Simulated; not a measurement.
# Ir2Sn2, PBEsol: a self-consistent calculation at fixed positions

Program: an electronic-structure code (development build), plane waves with its own PAW datasets. The cell matches entry 1538816 of the Crystallography Open Database, at 1.003 times its volume per atom.

## Input

Lengths are in Å, energies in eV and positions fractional. Keys for the starting density, mixing and convergence are left out.

```yaml
crystal:
  lattice:
    - [3.98391429, 0.0, 0.0]
    - [-1.99195715, 3.45016988, 0.0]
    - [0.0, 0.0, 5.63553705]
  atoms:
    - { symbol: Ir, position: [0.0, 0.0, 0.0], spin: 1, spin_axis: [0.0, 0.0, 1.0] }
    - { symbol: Ir, position: [0.0, 0.0, 0.5], spin: -1, spin_axis: [0.0, 0.0, 1.0] }
    - { symbol: Sn, position: [0.3333, 0.6667, 0.25] }
    - { symbol: Sn, position: [0.6666, 0.3333, 0.75] }
kpoints:
  mp_grid: { grid: [5, 5, 3], shift: [0.0, 0.0, 0.5] }
magnetization:
  noncollinear: true
  spin_orbit: false
scf:
  occupations: { method: methfessel_paxton, width: 0.0747 }
hamiltonian:
  pseudopotentials: { kind: paw }
  xc: pbesol
basis:
  ecutwfc: 420
```

## Result

- Free energy: -35498.4338 eV per cell, -8874.6085 eV per atom (its zero depends on the PAW datasets)
- Energy extrapolated to zero smearing: -35498.4335 eV per cell
- Valence electrons: 62
- k-points at the start of the run: 18
- Spin: spinor wavefunctions, with every site's spin moment under 0.01 μB

Electrons near each atom are the smooth valence density's integral over a sphere (radii in Å: Ir 1.40, Sn 1.40). The spheres may overlap, only waves up to 11 Å⁻¹ are summed, and the values aren't ionic charges.

| Atom | Electrons |
|---|---|
| Ir 1 | 16.12 |
| Ir 2 | 16.12 |
| Sn 3 | 12.45 |
| Sn 4 | 12.45 |

Long-wave Fourier components of the smooth valence density, as its integral over the cell times exp(-iG·r), in electrons:

| h k l | d, Å | Re | Im |
|---|---|---|---|
| 1 0 0 | 3.450 | 13.5 | 0.00 |
| 1 -1 0 | 3.450 | 13.5 | 0.00 |
| 0 1 0 | 3.450 | 13.5 | 0.00 |
| 1 0 1 | 2.942 | -13.8 | 0.00 |
| 1 0 -1 | 2.942 | 13.8 | 0.00 |
| 1 -1 1 | 2.942 | 13.8 | 0.00 |
| 1 -1 -1 | 2.942 | -13.8 | 0.00 |
| 0 1 1 | 2.942 | 13.8 | 0.00 |
| 0 1 -1 | 2.942 | -13.8 | 0.00 |
| 0 0 2 | 2.818 | 3.30 | 0.00 |
| 1 0 2 | 2.182 | 19.1 | 0.00 |
| 1 0 -2 | 2.182 | 19.1 | 0.00 |
| 1 -1 2 | 2.182 | 19.1 | 0.00 |
| 1 -1 -2 | 2.182 | 19.1 | 0.00 |

This state isn't known to be the ground state.
